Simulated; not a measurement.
# Cu4Ag4S4, r2SCAN: a self-consistent calculation at fixed positions

Program: an electronic-structure code (development build), plane waves with its own PAW datasets. The cell is a slab in vacuum. It was generated, and needn't be a real material.

## Input

Lengths are in Å, energies in eV and positions fractional. Keys for the starting density, mixing and convergence are left out.

```yaml
crystal:
  lattice:
    - [8.018582, 0.0, 0.0]
    - [0.066144, -6.621077, 0.0]
    - [0.0, 0.0, 14.233947]
  atoms:
    - { symbol: Cu, position: [0.716978, 0.571376, 0.065395] }
    - { symbol: Cu, position: [0.214018, 0.430865, 0.067234] }
    - { symbol: Cu, position: [0.750659, 0.09132, 0.202237] }
    - { symbol: Cu, position: [0.241131, 0.927909, 0.207009] }
    - { symbol: Ag, position: [0.488146, 0.945413, 0.073359] }
    - { symbol: Ag, position: [0.001182, 0.052481, 0.064492] }
    - { symbol: Ag, position: [0.975224, 0.41488, 0.212139] }
    - { symbol: Ag, position: [0.469404, 0.564724, 0.211332] }
    - { symbol: S, position: [0.718084, 0.227108, 0.070455] }
    - { symbol: S, position: [0.211914, 0.789543, 0.07993] }
    - { symbol: S, position: [0.79451, 0.708303, 0.207347] }
    - { symbol: S, position: [0.273743, 0.269666, 0.208081] }
kpoints:
  mp_grid: { grid: [3, 3, 1], shift: [0.0, 0.0, 0.0] }
magnetization:
  spin_polarized: false
scf:
  occupations: { method: fermi_dirac }
  lower_state_search: "off"
hamiltonian:
  pseudopotentials: { kind: paw }
  xc: r2scan
basis:
  ecutwfc: 500
```

## Result

- Free energy: -60560.1267 eV per cell, -5046.6772 eV per atom (its zero depends on the PAW datasets)
- Energy extrapolated to zero smearing: -60560.1211 eV per cell
- Valence electrons: 176
- k-points at the start of the run: 5
- Spin: not polarised

Electrons near each atom are the smooth valence density's integral over a sphere (radii in Å: Cu 1.40, Ag 1.40, S 1.32). The spheres may overlap, only waves up to 11 Å⁻¹ are summed, and the values aren't ionic charges.

| Atom | Electrons |
|---|---|
| Cu 1 | 18.36 |
| Cu 2 | 18.29 |
| Cu 3 | 18.46 |
| Cu 4 | 18.69 |
| Ag 5 | 17.95 |
| Ag 6 | 17.99 |
| Ag 7 | 18.00 |
| Ag 8 | 17.89 |
| S 9 | 5.45 |
| S 10 | 5.56 |
| S 11 | 5.28 |
| S 12 | 5.34 |

Long-wave Fourier components of the smooth valence density, as its integral over the cell times exp(-iG·r), in electrons:

| h k l | d, Å | Re | Im |
|---|---|---|---|
| 0 0 1 | 14.234 | 101 | -119 |
| 1 0 0 | 8.018 | 2.48 | -2.07 |
| 0 0 2 | 7.117 | -17.4 | -103 |
| 1 0 1 | 6.986 | -0.62 | -1.88 |
| 1 0 -1 | 6.986 | 3.17 | 0.67 |
| 0 1 0 | 6.621 | 0.65 | -3.63 |
| 0 1 1 | 6.003 | -0.44 | -0.67 |
| 0 1 -1 | 6.003 | 5.78 | -1.58 |
| 1 0 2 | 5.323 | -1.00 | 1.05 |
| 1 0 -2 | 5.323 | 1.01 | 1.25 |
| 1 1 0 | 5.131 | 6.79 | -26.7 |
| 1 -1 0 | 5.081 | -3.88 | 21.5 |
| 0 1 2 | 4.848 | 0.68 | -1.10 |
| 0 1 -2 | 4.848 | 3.41 | 6.04 |

This state isn't known to be the ground state.
